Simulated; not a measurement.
# Cd2H4O4, LDA: a self-consistent calculation at fixed positions

Program: an electronic-structure code (development build), plane waves with its own PAW datasets. The cell is strained, with displaced atoms. It was generated, and needn't be a real material.

## Input

Lengths are in Å, energies in eV and positions fractional. Keys for the starting density, mixing and convergence are left out.

```yaml
crystal:
  lattice:
    - [-0.058189, 0.048857, 3.367222]
    - [5.44042, -0.012507, 0.047517]
    - [2.679829, 5.131257, 1.78046]
  atoms:
    - { symbol: Cd, position: [0.84207, 0.842861, 0.311088] }
    - { symbol: Cd, position: [0.150802, 0.149811, 0.696984] }
    - { symbol: H, position: [0.17337, 0.676894, 0.671958] }
    - { symbol: H, position: [0.833311, 0.351567, 0.32814] }
    - { symbol: H, position: [0.840462, 0.498302, 0.999708] }
    - { symbol: O, position: [0.48447, 0.109073, 0.001057] }
    - { symbol: O, position: [0.200562, 0.591888, 0.560737] }
    - { symbol: O, position: [0.779737, 0.15467, 0.443513] }
    - { symbol: H, position: [0.249893, 0.665676, 0.998349] }
    - { symbol: O, position: [0.946424, 0.688845, 0.997597] }
kpoints:
  mp_grid: { grid: [6, 4, 4], shift: [0.5, 0.0, 0.0] }
magnetization:
  spin_polarized: false
scf:
  occupations: { method: fermi_dirac }
  lower_state_search: "off"
hamiltonian:
  pseudopotentials: { kind: paw }
  xc: lda
basis:
  ecutwfc: 420
```

## Result

- Free energy: -18517.2928 eV per cell, -1851.7293 eV per atom (its zero depends on the PAW datasets)
- Energy extrapolated to zero smearing: -18517.2902 eV per cell
- Valence electrons: 68
- k-points at the start of the run: 48
- Spin: not polarised

Electrons near each atom are the smooth valence density's integral over a sphere (radii in Å: Cd 1.40, H 0.66, O 0.95). The spheres may overlap, only waves up to 11 Å⁻¹ are summed, and the values aren't ionic charges.

| Atom | Electrons |
|---|---|
| Cd 1 | 18.86 |
| Cd 2 | 18.88 |
| H 3 | 1.09 |
| H 4 | 1.07 |
| H 5 | 0.76 |
| O 6 | 5.48 |
| O 7 | 5.84 |
| O 8 | 5.83 |
| H 9 | 0.88 |
| O 10 | 5.86 |

Long-wave Fourier components of the smooth valence density, as its integral over the cell times exp(-iG·r), in electrons:

| h k l | d, Å | Re | Im |
|---|---|---|---|
| 0 0 1 | 5.111 | -10.5 | 0.49 |
| 0 1 0 | 4.811 | 18.1 | 0.95 |
| 0 1 1 | 4.794 | 18.2 | 0.62 |
| 1 0 1 | 3.225 | 17.8 | 1.08 |
| 1 0 0 | 3.171 | 18.5 | 1.46 |
| 0 1 -1 | 2.893 | -20.1 | 3.81 |
| 0 1 2 | 2.882 | -20.3 | 5.31 |
| 1 -1 0 | 2.874 | 14.7 | -1.88 |
| 1 1 1 | 2.852 | 12.8 | -0.27 |
| 0 2 1 | 2.720 | 24.1 | 1.55 |
| 0 0 2 | 2.556 | -3.93 | 0.83 |
| 1 -1 1 | 2.534 | -5.83 | -11.6 |
| 1 1 2 | 2.514 | -8.49 | 10.5 |
| 1 -1 -1 | 2.477 | -6.09 | -11.5 |

This state isn't known to be the ground state.
